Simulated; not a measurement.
# F6CrHg, PBE: a self-consistent calculation at fixed positions

Program: an electronic-structure code (development build), plane waves with its own PAW datasets. The cell is a slab in vacuum. It was generated, and needn't be a real material.

## Input

Lengths are in Å, energies in eV and positions fractional. Keys for the starting density, mixing and convergence are left out.

```yaml
crystal:
  lattice:
    - [5.136847, 0.0, 0.0]
    - [-0.163665, -5.547829, 0.0]
    - [0.0, 0.0, 15.229457]
  atoms:
    - { symbol: F, position: [0.001884, 0.580886, 0.134945] }
    - { symbol: F, position: [0.530407, 0.447583, 0.220368] }
    - { symbol: F, position: [0.490558, 0.65736, 0.065523] }
    - { symbol: F, position: [0.361406, 0.880678, 0.221271] }
    - { symbol: F, position: [0.829595, 0.010134, 0.140531] }
    - { symbol: F, position: [0.336249, 0.154752, 0.035268] }
    - { symbol: Cr, position: [0.704764, 0.72994, 0.175802] }
    - { symbol: Hg, position: [0.141248, 0.217659, 0.168381] }
kpoints:
  mp_grid: { grid: [4, 3, 1], shift: [0.0, 0.5, 0.0] }
magnetization:
  spin_polarized: false
scf:
  occupations: { method: fermi_dirac }
  lower_state_search: "off"
hamiltonian:
  pseudopotentials: { kind: paw }
  xc: pbe
basis:
  ecutwfc: 420
```

## Result

- Free energy: -22035.7016 eV per cell, -2754.4627 eV per atom (its zero depends on the PAW datasets)
- Energy extrapolated to zero smearing: -22035.4991 eV per cell
- Valence electrons: 76
- k-points at the start of the run: 7
- Spin: not polarised

Electrons near each atom are the smooth valence density's integral over a sphere (radii in Å: F 0.96, Cr 1.40, Hg 1.40). The spheres may overlap, only waves up to 11 Å⁻¹ are summed, and the values aren't ionic charges.

| Atom | Electrons |
|---|---|
| F 1 | 6.66 |
| F 2 | 6.64 |
| F 3 | 6.50 |
| F 4 | 6.62 |
| F 5 | 6.77 |
| F 6 | 6.51 |
| Cr 7 | 14.02 |
| Hg 8 | 18.45 |

Long-wave Fourier components of the smooth valence density, as its integral over the cell times exp(-iG·r), in electrons:

| h k l | d, Å | Re | Im |
|---|---|---|---|
| 0 0 1 | 15.229 | 40.6 | -57.5 |
| 0 0 2 | 7.615 | -20.8 | -51.8 |
| 0 1 0 | 5.548 | 1.43 | 0.28 |
| 0 1 1 | 5.213 | 2.84 | -1.22 |
| 0 1 -1 | 5.213 | -0.06 | -0.52 |
| 1 0 0 | 5.135 | -3.90 | -6.01 |
| 0 0 3 | 5.077 | -38.3 | -3.21 |
| 1 0 1 | 4.865 | -3.39 | -3.65 |
| 1 0 -1 | 4.865 | 0.77 | -4.71 |
| 0 1 2 | 4.484 | 1.52 | -2.86 |
| 0 1 -2 | 4.484 | 0.07 | -1.41 |
| 1 0 2 | 4.257 | -2.52 | -8.02 |
| 1 0 -2 | 4.257 | -1.75 | 2.62 |
| 1 -1 0 | 3.825 | 25.1 | 6.83 |

This state isn't known to be the ground state.
